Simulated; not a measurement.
# Ni4Zr2, a composed functional: a self-consistent calculation at fixed positions

Program: an electronic-structure code (development build), plane waves with its own PAW datasets. The cell matches entry 1523432 of the Crystallography Open Database, at 1.030 times its volume per atom.

## Input

Lengths are in Å, energies in eV and positions fractional. Keys for the starting density, mixing and convergence are left out.

```yaml
crystal:
  lattice:
    - [0.0, 3.491459, 3.491459]
    - [3.491459, 0.0, 3.491459]
    - [3.491459, 3.491459, 0.0]
  atoms:
    - { symbol: Ni, position: [0.625, 0.625, 0.625] }
    - { symbol: Ni, position: [0.125, 0.625, 0.625] }
    - { symbol: Ni, position: [0.625, 0.625, 0.125] }
    - { symbol: Ni, position: [0.625, 0.125, 0.625] }
    - { symbol: Zr, position: [0.0, 0.0, 0.0] }
    - { symbol: Zr, position: [0.25, 0.25, 0.25] }
kpoints:
  mp_grid: { grid: [3, 3, 3], shift: [0, 0, 0] }
magnetization:
  spin_polarized: false
scf:
  occupations: { method: fermi_dirac, width: 0.0244 }
hamiltonian:
  pseudopotentials: { kind: paw }
  xc: { preset: r2scan0, exx: 0.237 }
basis:
  ecutwfc: 500
```

## Result

The hybrid ran on the mesh above. Its free energy and density were then corrected to a 5×5×5 mesh, by adding the change that an r2SCAN run showed between the two meshes.

- Free energy: -31759.4168 eV per cell, -5293.2361 eV per atom (its zero depends on the PAW datasets)
- Valence electrons: 96
- k-points at the start of the run: 4
- Spin: not polarised

Electrons near each atom are the smooth valence density's integral over a sphere (radii in Å: Ni 1.38, Zr 1.40). The spheres may overlap, only waves up to 11 Å⁻¹ are summed, and the values aren't ionic charges.

| Atom | Electrons |
|---|---|
| Ni 1 | 18.02 |
| Ni 2 | 18.02 |
| Ni 3 | 18.02 |
| Ni 4 | 18.02 |
| Zr 5 | 9.82 |
| Zr 6 | 9.82 |

Long-wave Fourier components of the smooth valence density, as its integral over the cell times exp(-iG·r), in electrons:

| h k l | d, Å | Re | Im |
|---|---|---|---|
| 0 0 1 | 4.032 | -14.0 | 14.0 |
| 0 1 0 | 4.032 | -14.0 | 14.0 |
| 1 0 0 | 4.032 | -14.0 | 14.0 |
| 1 1 1 | 4.032 | -14.0 | -14.0 |
| 0 1 -1 | 2.469 | 8.90 | 0.00 |
| 1 0 -1 | 2.469 | 8.90 | 0.00 |
| 1 1 2 | 2.469 | 8.90 | 0.00 |
| 1 2 1 | 2.469 | 8.90 | 0.00 |
| 1 -1 0 | 2.469 | 8.90 | 0.00 |
| 2 1 1 | 2.469 | 8.90 | 0.00 |
| 0 1 2 | 2.105 | 18.9 | 18.9 |
| 0 2 1 | 2.105 | 18.9 | 18.9 |
| 1 0 2 | 2.105 | 18.9 | 18.9 |
| 1 1 -1 | 2.105 | 18.9 | -18.9 |

This state isn't known to be the ground state.
